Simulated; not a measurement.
# Rb2Pt3S4, PBE0: a self-consistent calculation at fixed positions

Program: an electronic-structure code (development build), plane waves with its own PAW datasets. The cell is strained, with displaced atoms. It was generated, and needn't be a real material.

## Input

Lengths are in Å, energies in eV and positions fractional. Keys for the starting density, mixing and convergence are left out.

```yaml
crystal:
  lattice:
    - [-2.941658, 5.35759, -0.015332]
    - [3.269802, 0.174624, 6.958947]
    - [3.287253, 5.561313, 0.13394]
  atoms:
    - { symbol: Rb, position: [0.339896, 0.670943, 0.66211] }
    - { symbol: Rb, position: [0.674074, 0.329162, 0.328347] }
    - { symbol: Pt, position: [0.002327, 0.003493, 0.990989] }
    - { symbol: S, position: [0.299636, 0.236539, 0.059136] }
    - { symbol: S, position: [0.955474, 0.231061, 0.717682] }
    - { symbol: S, position: [0.710886, 0.756791, 0.939207] }
    - { symbol: S, position: [0.073539, 0.753956, 0.287859] }
    - { symbol: Pt, position: [0.99454, 0.993976, 0.492212] }
    - { symbol: Pt, position: [0.479237, 0.971996, 0.994253] }
kpoints:
  mp_grid: { grid: [2, 2, 2], shift: [0, 0, 0] }
magnetization:
  spin_polarized: false
scf:
  occupations: { method: fermi_dirac, width: 0.0238 }
hamiltonian:
  pseudopotentials: { kind: paw }
  xc: pbe0
basis:
  ecutwfc: 420
```

## Result

The hybrid ran on the mesh above. Its free energy and density were then corrected to a 4×3×4 mesh, by adding the change that a PBE run showed between the two meshes.

- Free energy: -47723.5190 eV per cell, -5302.6132 eV per atom (its zero depends on the PAW datasets)
- Valence electrons: 96
- k-points at the start of the run: 8
- Spin: not polarised

Electrons near each atom are the smooth valence density's integral over a sphere (radii in Å: Rb 1.40, Pt 1.40, S 1.32). The spheres may overlap, only waves up to 11 Å⁻¹ are summed, and the values aren't ionic charges.

| Atom | Electrons |
|---|---|
| Rb 1 | 7.45 |
| Rb 2 | 7.44 |
| Pt 3 | 16.91 |
| S 4 | 5.35 |
| S 5 | 5.36 |
| S 6 | 5.40 |
| S 7 | 5.54 |
| Pt 8 | 17.00 |
| Pt 9 | 17.23 |

Long-wave Fourier components of the smooth valence density, as its integral over the cell times exp(-iG·r), in electrons:

| h k l | d, Å | Re | Im |
|---|---|---|---|
| 0 1 0 | 6.878 | 42.8 | 3.11 |
| 1 0 1 | 5.450 | -12.5 | -2.62 |
| 0 1 1 | 5.242 | 13.8 | 2.36 |
| 0 0 1 | 5.061 | 14.8 | 0.54 |
| 1 -1 0 | 4.959 | 13.8 | 0.95 |
| 1 0 0 | 4.863 | 14.2 | -2.03 |
| 1 1 1 | 4.312 | -18.8 | -6.36 |
| 1 -1 1 | 4.232 | -20.0 | 1.20 |
| 0 2 1 | 3.627 | 17.7 | 3.54 |
| 1 -2 0 | 3.507 | 18.7 | 3.15 |
| 0 1 -1 | 3.451 | 18.0 | 0.19 |
| 0 2 0 | 3.439 | 17.7 | 3.77 |
| 1 1 0 | 3.406 | 18.6 | -3.69 |
| 1 1 2 | 3.171 | -0.02 | -1.01 |

This state isn't known to be the ground state.
